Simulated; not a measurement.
# SAu3Cs, RPBE with spin-orbit coupling: a self-consistent calculation at fixed positions

Program: an electronic-structure code (development build), plane waves with its own PAW datasets. The cell is a crystal's, with a point defect. It was generated, and needn't be a real material.

## Input

Lengths are in Å, energies in eV and positions fractional. Keys for the starting density, mixing and convergence are left out.

```yaml
crystal:
  lattice:
    - [6.299779, 2.7e-05, 0.002074]
    - [-3.149866, 5.496941, -0.004397]
    - [0.001702, -0.003183, 5.217561]
  atoms:
    - { symbol: S, position: [0.66892, 0.339559, 0.287858] }
    - { symbol: Au, position: [0.48927, 0.993594, 0.996977] }
    - { symbol: Au, position: [0.004912, 0.505152, 0.993804] }
    - { symbol: Au, position: [0.508355, 0.508875, 0.00426] }
    - { symbol: Cs, position: [0.99372, 0.993916, 0.497794] }
kpoints:
  mp_grid: { grid: [4, 4, 4], shift: [0.5, 0.0, 0.0] }
magnetization:
  noncollinear: true
  spin_orbit: true
scf:
  occupations: { method: fermi_dirac }
hamiltonian:
  pseudopotentials: { kind: paw_fr }
  xc: rpbe
basis:
  ecutwfc: 420
```

## Result

- Free energy: -46193.6371 eV per cell, -9238.7274 eV per atom (its zero depends on the PAW datasets)
- Energy extrapolated to zero smearing: -46193.6368 eV per cell
- Valence electrons: 72
- k-points at the start of the run: 32
- Spin: spinor wavefunctions, with every site's spin moment under 0.01 μB

Electrons near each atom are the smooth valence density's integral over a sphere (radii in Å: S 1.32, Au 1.40, Cs 1.40). The spheres may overlap, only waves up to 11 Å⁻¹ are summed, and the values aren't ionic charges.

| Atom | Electrons |
|---|---|
| S 1 | 5.41 |
| Au 2 | 17.69 |
| Au 3 | 17.71 |
| Au 4 | 17.73 |
| Cs 5 | 6.69 |

Long-wave Fourier components of the smooth valence density, as its integral over the cell times exp(-iG·r), in electrons:

| h k l | d, Å | Re | Im |
|---|---|---|---|
| 0 1 0 | 5.497 | -12.7 | -1.57 |
| 1 0 0 | 5.466 | -12.4 | 3.52 |
| 1 -1 0 | 5.466 | -12.4 | -4.46 |
| 0 0 1 | 5.218 | 41.0 | -4.02 |
| 0 1 -1 | 3.787 | -14.8 | 0.50 |
| 0 1 1 | 3.782 | -20.6 | 4.23 |
| 1 -1 1 | 3.776 | -20.8 | 0.81 |
| 1 0 -1 | 3.774 | -20.8 | -3.83 |
| 1 0 1 | 3.774 | -14.7 | 0.68 |
| 1 -1 -1 | 3.772 | -14.8 | 0.02 |
| 1 1 0 | 3.168 | -6.13 | -1.76 |
| 1 -2 0 | 3.168 | -6.12 | -0.07 |
| 2 -1 0 | 3.150 | -6.15 | 2.28 |
| 0 2 0 | 2.748 | 33.7 | 1.08 |

This state isn't known to be the ground state.
